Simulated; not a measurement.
# I6PtRb2, PBEsol: a self-consistent calculation at fixed positions

Program: an electronic-structure code (development build), plane waves with its own PAW datasets. The cell is a known structure type with other elements put in, at an estimated volume. It was generated, and needn't be a real material.

## Input

Lengths are in Å, energies in eV and positions fractional. Keys for the starting density, mixing and convergence are left out.

```yaml
crystal:
  lattice:
    - [0.0, 5.584559, 5.584559]
    - [5.584559, 0.0, 5.584559]
    - [5.584559, 5.584559, 0.0]
  atoms:
    - { symbol: I, position: [0.762, 0.238, 0.238] }
    - { symbol: I, position: [0.238, 0.762, 0.238] }
    - { symbol: I, position: [0.238, 0.762, 0.762] }
    - { symbol: I, position: [0.762, 0.238, 0.762] }
    - { symbol: I, position: [0.238, 0.238, 0.762] }
    - { symbol: I, position: [0.762, 0.762, 0.238] }
    - { symbol: Pt, position: [0.0, 0.0, 0.0] }
    - { symbol: Rb, position: [0.25, 0.25, 0.25] }
    - { symbol: Rb, position: [0.75, 0.75, 0.75] }
kpoints:
  mp_grid: { grid: [3, 3, 3], shift: [0.0, 0.0, 0.0] }
magnetization:
  spin_polarized: false
scf:
  occupations: { method: fermi_dirac }
  lower_state_search: "off"
hamiltonian:
  pseudopotentials: { kind: paw }
  xc: pbesol
basis:
  ecutwfc: 420
```

## Result

- Free energy: -63418.5159 eV per cell, -7046.5018 eV per atom (its zero depends on the PAW datasets)
- Energy extrapolated to zero smearing: -63418.5054 eV per cell
- Valence electrons: 138
- k-points at the start of the run: 4
- Spin: not polarised

Electrons near each atom are the smooth valence density's integral over a sphere (radii in Å: I 1.40, Pt 1.40, Rb 1.40). The spheres may overlap, only waves up to 11 Å⁻¹ are summed, and the values aren't ionic charges.

| Atom | Electrons |
|---|---|
| I 1 | 15.10 |
| I 2 | 15.10 |
| I 3 | 15.10 |
| I 4 | 15.10 |
| I 5 | 15.10 |
| I 6 | 15.10 |
| Pt 7 | 17.04 |
| Rb 8 | 7.44 |
| Rb 9 | 7.44 |

Long-wave Fourier components of the smooth valence density, as its integral over the cell times exp(-iG·r), in electrons:

| h k l | d, Å | Re | Im |
|---|---|---|---|
| 1 1 1 | 6.449 | 22.7 | 0.00 |
| 0 1 0 | 6.449 | 22.7 | 0.00 |
| 1 0 0 | 6.449 | 22.7 | 0.00 |
| 0 0 1 | 6.449 | 22.7 | 0.00 |
| 0 1 1 | 5.585 | 30.5 | 0.00 |
| 1 0 1 | 5.585 | 30.5 | 0.00 |
| 1 1 0 | 5.585 | 30.5 | 0.00 |
| 1 -1 0 | 3.949 | -0.15 | 0.00 |
| 1 2 1 | 3.949 | -0.15 | 0.00 |
| 2 1 1 | 3.949 | -0.15 | 0.00 |
| 0 1 -1 | 3.949 | -0.15 | 0.00 |
| 1 0 -1 | 3.949 | -0.15 | 0.00 |
| 1 1 2 | 3.949 | -0.15 | 0.00 |
| 0 2 1 | 3.368 | 10.3 | 0.00 |

This state isn't known to be the ground state.
